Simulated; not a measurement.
# VNi3Se4, r2SCAN: a self-consistent calculation at fixed positions

Program: an electronic-structure code (development build), plane waves with its own PAW datasets. The cell is a known structure type with other elements put in, then strained and with its atoms displaced. It was generated, and needn't be a real material.

## Input

Lengths are in Å, energies in eV and positions fractional. Keys for the starting density, mixing and convergence are left out.

```yaml
crystal:
  lattice:
    - [5.571501, -0.069242, 0.106458]
    - [-0.069242, 5.415681, 0.152949]
    - [0.106458, 0.152949, 5.636542]
  atoms:
    - { symbol: V, position: [0.019755, 0.003724, 0.98897] }
    - { symbol: Ni, position: [0.520061, 0.996577, 0.005644] }
    - { symbol: Ni, position: [0.009288, 0.505104, 0.993831] }
    - { symbol: Ni, position: [0.989189, 0.999129, 0.499269] }
    - { symbol: Se, position: [0.234074, 0.236009, 0.243439] }
    - { symbol: Se, position: [0.224014, 0.759903, 0.778158] }
    - { symbol: Se, position: [0.7592, 0.745186, 0.226334] }
    - { symbol: Se, position: [0.775819, 0.227608, 0.773299] }
kpoints:
  mp_grid: { grid: [3, 4, 3], shift: [0.0, 0.0, 0.0] }
magnetization:
  spin_polarized: false
scf:
  occupations: { method: fermi_dirac }
  lower_state_search: "off"
hamiltonian:
  pseudopotentials: { kind: paw }
  xc: r2scan
basis:
  ecutwfc: 500
```

## Result

- Free energy: -42368.6368 eV per cell, -5296.0796 eV per atom (its zero depends on the PAW datasets)
- Energy extrapolated to zero smearing: -42368.5214 eV per cell
- Valence electrons: 131
- k-points at the start of the run: 19
- Spin: not polarised

Electrons near each atom are the smooth valence density's integral over a sphere (radii in Å: V 1.40, Ni 1.38, Se 1.40). The spheres may overlap, only waves up to 11 Å⁻¹ are summed, and the values aren't ionic charges.

| Atom | Electrons |
|---|---|
| V 1 | 13.01 |
| Ni 2 | 17.81 |
| Ni 3 | 18.04 |
| Ni 4 | 17.71 |
| Se 5 | 15.26 |
| Se 6 | 15.54 |
| Se 7 | 15.25 |
| Se 8 | 15.43 |

Long-wave Fourier components of the smooth valence density, as its integral over the cell times exp(-iG·r), in electrons:

| h k l | d, Å | Re | Im |
|---|---|---|---|
| 0 0 1 | 5.627 | 34.8 | 0.54 |
| 1 0 0 | 5.567 | 34.3 | 0.88 |
| 0 1 0 | 5.408 | 31.0 | 0.86 |
| 1 0 1 | 4.037 | -4.35 | 3.57 |
| 0 1 1 | 4.013 | -5.02 | 3.56 |
| 1 -1 0 | 3.932 | -4.35 | 2.57 |
| 1 0 -1 | 3.882 | -4.46 | -3.99 |
| 1 1 0 | 3.828 | -5.12 | 1.62 |
| 0 1 -1 | 3.794 | -4.80 | 0.98 |
| 1 1 1 | 3.268 | -34.6 | 46.2 |
| 1 -1 -1 | 3.243 | -33.1 | 44.4 |
| 1 -1 1 | 3.203 | -36.1 | -42.9 |
| 1 1 -1 | 3.071 | -28.8 | -43.3 |
| 0 0 2 | 2.813 | 7.32 | 4.06 |

This state isn't known to be the ground state.
